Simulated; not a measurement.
# Tl2Ba3Cl2O5Pb3B3Sc9, PBE: a self-consistent calculation at fixed positions

Program: an electronic-structure code (development build), plane waves with its own PAW datasets. The cell is a stack of two films. It was generated, and needn't be a real material.

## Input

Lengths are in Å, energies in eV and positions fractional. Keys for the starting density, mixing and convergence are left out.

```yaml
crystal:
  lattice:
    - [4.287639, 0.004537, -0.01039]
    - [-0.004537, -4.313602, 0.00783]
    - [-0.063667, -0.047982, 26.551889]
  atoms:
    - { symbol: Tl, position: [0.446542, 0.58973, 0.399853] }
    - { symbol: Tl, position: [0.94149, 0.076238, 0.107983] }
    - { symbol: Ba, position: [0.438601, 0.591367, 0.037004] }
    - { symbol: Ba, position: [0.952335, 0.09077, 0.327828] }
    - { symbol: Ba, position: [0.437763, 0.584732, 0.17961] }
    - { symbol: Cl, position: [0.44895, 0.588108, 0.287789] }
    - { symbol: Cl, position: [0.931254, 0.094218, 0.216447] }
    - { symbol: O, position: [0.945968, 0.083124, 0.036382] }
    - { symbol: O, position: [0.437368, 0.07665, 0.390438] }
    - { symbol: O, position: [0.948257, 0.582439, 0.38988] }
    - { symbol: O, position: [0.94262, 0.582422, 0.116725] }
    - { symbol: O, position: [0.434004, 0.095074, 0.114107] }
    - { symbol: Pb, position: [0.673574, 0.610329, 0.488221] }
    - { symbol: Pb, position: [0.663366, 0.599959, 0.665191] }
    - { symbol: Pb, position: [0.662574, 0.592354, 0.84567] }
    - { symbol: B, position: [0.166421, 0.106748, 0.577099] }
    - { symbol: B, position: [0.16042, 0.093677, 0.754532] }
    - { symbol: B, position: [0.151981, 0.082051, 0.936212] }
    - { symbol: Sc, position: [0.168505, 0.10906, 0.490071] }
    - { symbol: Sc, position: [0.177693, 0.088074, 0.665484] }
    - { symbol: Sc, position: [0.167039, 0.09338, 0.845076] }
    - { symbol: Sc, position: [0.160378, 0.610139, 0.575452] }
    - { symbol: Sc, position: [0.165734, 0.595777, 0.75545] }
    - { symbol: Sc, position: [0.166378, 0.593562, 0.936724] }
    - { symbol: Sc, position: [0.672841, 0.100823, 0.577286] }
    - { symbol: Sc, position: [0.664707, 0.107084, 0.75507] }
    - { symbol: Sc, position: [0.676323, 0.100984, 0.935078] }
kpoints:
  mp_grid: { grid: [4, 4, 1], shift: [0.5, 0.5, 0.5] }
magnetization:
  spin_polarized: false
scf:
  occupations: { method: fermi_dirac }
  lower_state_search: "off"
hamiltonian:
  pseudopotentials: { kind: paw }
  xc: pbe
basis:
  ecutwfc: 420
```

## Result

- Free energy: -101149.3761 eV per cell, -3746.2732 eV per atom (its zero depends on the PAW datasets)
- Energy extrapolated to zero smearing: -101149.2214 eV per cell
- Valence electrons: 250
- k-points at the start of the run: 8
- Spin: not polarised

Electrons near each atom are the smooth valence density's integral over a sphere (radii in Å: Tl 1.40, Ba 1.40, Cl 1.28, O 0.95, Pb 1.40, B 1.15, Sc 1.40). The spheres may overlap, only waves up to 11 Å⁻¹ are summed, and the values aren't ionic charges.

| Atom | Electrons |
|---|---|
| Tl 1 | 11.61 |
| Tl 2 | 11.84 |
| Ba 3 | 7.38 |
| Ba 4 | 7.42 |
| Ba 5 | 7.43 |
| Cl 6 | 6.29 |
| Cl 7 | 6.29 |
| O 8 | 5.65 |
| O 9 | 5.63 |
| O 10 | 5.63 |
| O 11 | 5.65 |
| O 12 | 5.66 |
| Pb 13 | 12.37 |
| Pb 14 | 12.30 |
| Pb 15 | 12.28 |
| B 16 | 3.23 |
| B 17 | 3.20 |
| B 18 | 3.08 |
| Sc 19 | 9.56 |
| Sc 20 | 9.73 |
| Sc 21 | 9.68 |
| Sc 22 | 9.94 |
| Sc 23 | 9.92 |
| Sc 24 | 9.95 |
| Sc 25 | 9.96 |
| Sc 26 | 9.94 |
| Sc 27 | 9.91 |

Long-wave Fourier components of the smooth valence density, as its integral over the cell times exp(-iG·r), in electrons:

| h k l | d, Å | Re | Im |
|---|---|---|---|
| 0 0 1 | 26.552 | -7.53 | 20.1 |
| 0 0 2 | 13.276 | 10.4 | -2.56 |
| 0 0 3 | 8.851 | -9.93 | -15.4 |
| 0 0 4 | 6.638 | -23.1 | 0.71 |
| 0 0 5 | 5.310 | -9.01 | 12.1 |
| 0 0 6 | 4.425 | -11.0 | 1.97 |
| 0 1 0 | 4.314 | 0.97 | 0.34 |
| 1 0 0 | 4.288 | 0.98 | -1.06 |
| 0 1 1 | 4.260 | 11.7 | -6.86 |
| 0 1 -1 | 4.255 | 10.2 | -8.93 |
| 1 0 -1 | 4.236 | 10.8 | 2.11 |
| 1 0 1 | 4.230 | 12.8 | 1.96 |
| 0 1 2 | 4.107 | -6.00 | -10.7 |
| 0 1 -2 | 4.098 | 6.63 | 13.3 |

This state isn't known to be the ground state.
